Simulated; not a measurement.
# Y2C2I2, PBE0: a self-consistent calculation at fixed positions

Program: an electronic-structure code (development build), plane waves with its own PAW datasets. The cell is strained, with displaced atoms. It was generated, and needn't be a real material.

## Input

Lengths are in Å, energies in eV and positions fractional. Keys for the starting density, mixing and convergence are left out.

```yaml
crystal:
  lattice:
    - [0.062325, 3.922487, -0.049094]
    - [3.602136, -1.903417, 0.015597]
    - [0.574222, 0.140769, -10.448906]
  atoms:
    - { symbol: "Y", position: [0.200677, 0.304422, 0.863456] }
    - { symbol: "Y", position: [0.884434, 0.74577, 0.141812] }
    - { symbol: C, position: [0.444594, 0.833519, 0.982689] }
    - { symbol: C, position: [0.56383, 0.140139, 0.027425] }
    - { symbol: I, position: [0.230802, 0.348516, 0.336613] }
    - { symbol: I, position: [0.834584, 0.705662, 0.662369] }
kpoints:
  mp_grid: { grid: [4, 3, 1], shift: [0, 0, 0] }
magnetization:
  spin_polarized: false
scf:
  occupations: { method: fermi_dirac, width: 0.0114 }
hamiltonian:
  pseudopotentials: { kind: paw }
  xc: pbe0
basis:
  ecutwfc: 420
```

## Result

The hybrid ran on the mesh above. Its free energy and density were then corrected to a 5×5×2 mesh, by adding the change that a PBE run showed between the two meshes.

- Free energy: -23242.0606 eV per cell, -3873.6768 eV per atom (its zero depends on the PAW datasets)
- Valence electrons: 64
- k-points at the start of the run: 7
- Spin: not polarised

Electrons near each atom are the smooth valence density's integral over a sphere (radii in Å: Y 1.40, C 1.06, I 1.40). The spheres may overlap, only waves up to 11 Å⁻¹ are summed, and the values aren't ionic charges.

| Atom | Electrons |
|---|---|
| Y 1 | 8.85 |
| Y 2 | 8.82 |
| C 3 | 4.41 |
| C 4 | 4.38 |
| I 5 | 15.17 |
| I 6 | 15.16 |

Long-wave Fourier components of the smooth valence density, as its integral over the cell times exp(-iG·r), in electrons:

| h k l | d, Å | Re | Im |
|---|---|---|---|
| 0 0 1 | 10.445 | 3.77 | -0.51 |
| 0 0 2 | 5.223 | -9.12 | -0.42 |
| 0 1 0 | 3.626 | -9.33 | 2.34 |
| 1 0 0 | 3.493 | 8.43 | -3.12 |
| 0 1 1 | 3.487 | -2.48 | 0.84 |
| 0 0 3 | 3.482 | 17.3 | 0.27 |
| 1 -1 0 | 3.406 | 20.2 | -1.02 |
| 0 1 -1 | 3.367 | 15.2 | -1.96 |
| 1 0 1 | 3.363 | -14.7 | 1.34 |
| 1 0 -1 | 3.264 | 5.36 | -2.11 |
| 1 -1 -1 | 3.243 | -13.4 | 0.02 |
| 1 -1 1 | 3.233 | -0.39 | 0.60 |
| 0 1 2 | 3.061 | 32.0 | -5.35 |
| 1 0 2 | 2.973 | 17.1 | -4.66 |

This state isn't known to be the ground state.
